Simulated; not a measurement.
# SSi2Au2, PBE: a self-consistent calculation at fixed positions

Program: an electronic-structure code (development build), plane waves with its own PAW datasets. The cell is a known structure type with other elements put in, then strained and with its atoms displaced. It was generated, and needn't be a real material.

## Input

Lengths are in Å, energies in eV and positions fractional. Keys for the starting density, mixing and convergence are left out.

```yaml
crystal:
  lattice:
    - [0.008429, 4.240838, -0.044713]
    - [4.172591, 0.008429, 0.05692]
    - [2.023707, 2.177109, -5.013062]
  atoms:
    - { symbol: S, position: [0.985198, 0.958317, 0.018777] }
    - { symbol: Si, position: [0.366821, 0.397142, 0.213216] }
    - { symbol: Si, position: [0.630229, 0.642488, 0.756911] }
    - { symbol: Au, position: [0.745074, 0.292096, 0.490969] }
    - { symbol: Au, position: [0.254106, 0.743991, 0.498924] }
kpoints:
  mp_grid: { grid: [5, 5, 4], shift: [0.5, 0.0, 0.0] }
magnetization:
  spin_polarized: false
scf:
  occupations: { method: fermi_dirac }
  lower_state_search: "off"
hamiltonian:
  pseudopotentials: { kind: paw }
  xc: pbe
basis:
  ecutwfc: 420
```

## Result

- Free energy: -28470.5601 eV per cell, -5694.1120 eV per atom (its zero depends on the PAW datasets)
- Energy extrapolated to zero smearing: -28470.5238 eV per cell
- Valence electrons: 52
- k-points at the start of the run: 51
- Spin: not polarised

Electrons near each atom are the smooth valence density's integral over a sphere (radii in Å: S 1.32, Si 1.40, Au 1.40). The spheres may overlap, only waves up to 11 Å⁻¹ are summed, and the values aren't ionic charges.

| Atom | Electrons |
|---|---|
| S 1 | 5.03 |
| Si 2 | 3.45 |
| Si 3 | 3.59 |
| Au 4 | 18.05 |
| Au 5 | 18.04 |

Long-wave Fourier components of the smooth valence density, as its integral over the cell times exp(-iG·r), in electrons:

| h k l | d, Å | Re | Im |
|---|---|---|---|
| 0 0 1 | 5.017 | -26.3 | -1.42 |
| 1 0 1 | 3.936 | 2.22 | -0.35 |
| 0 1 0 | 3.889 | -3.20 | 1.74 |
| 1 0 0 | 3.877 | 0.46 | 0.32 |
| 0 1 1 | 3.816 | 4.33 | 0.31 |
| 1 1 1 | 2.980 | -18.5 | 2.39 |
| 1 -1 0 | 2.967 | -18.1 | -2.79 |
| 1 0 2 | 2.653 | 0.98 | -0.30 |
| 0 1 -1 | 2.644 | 6.15 | 0.10 |
| 1 0 -1 | 2.599 | 2.68 | 0.36 |
| 1 -1 1 | 2.593 | 21.6 | 2.40 |
| 0 1 2 | 2.576 | 0.40 | 0.19 |
| 1 1 0 | 2.567 | 21.4 | -1.53 |
| 1 1 2 | 2.557 | 21.9 | -0.69 |

This state isn't known to be the ground state.
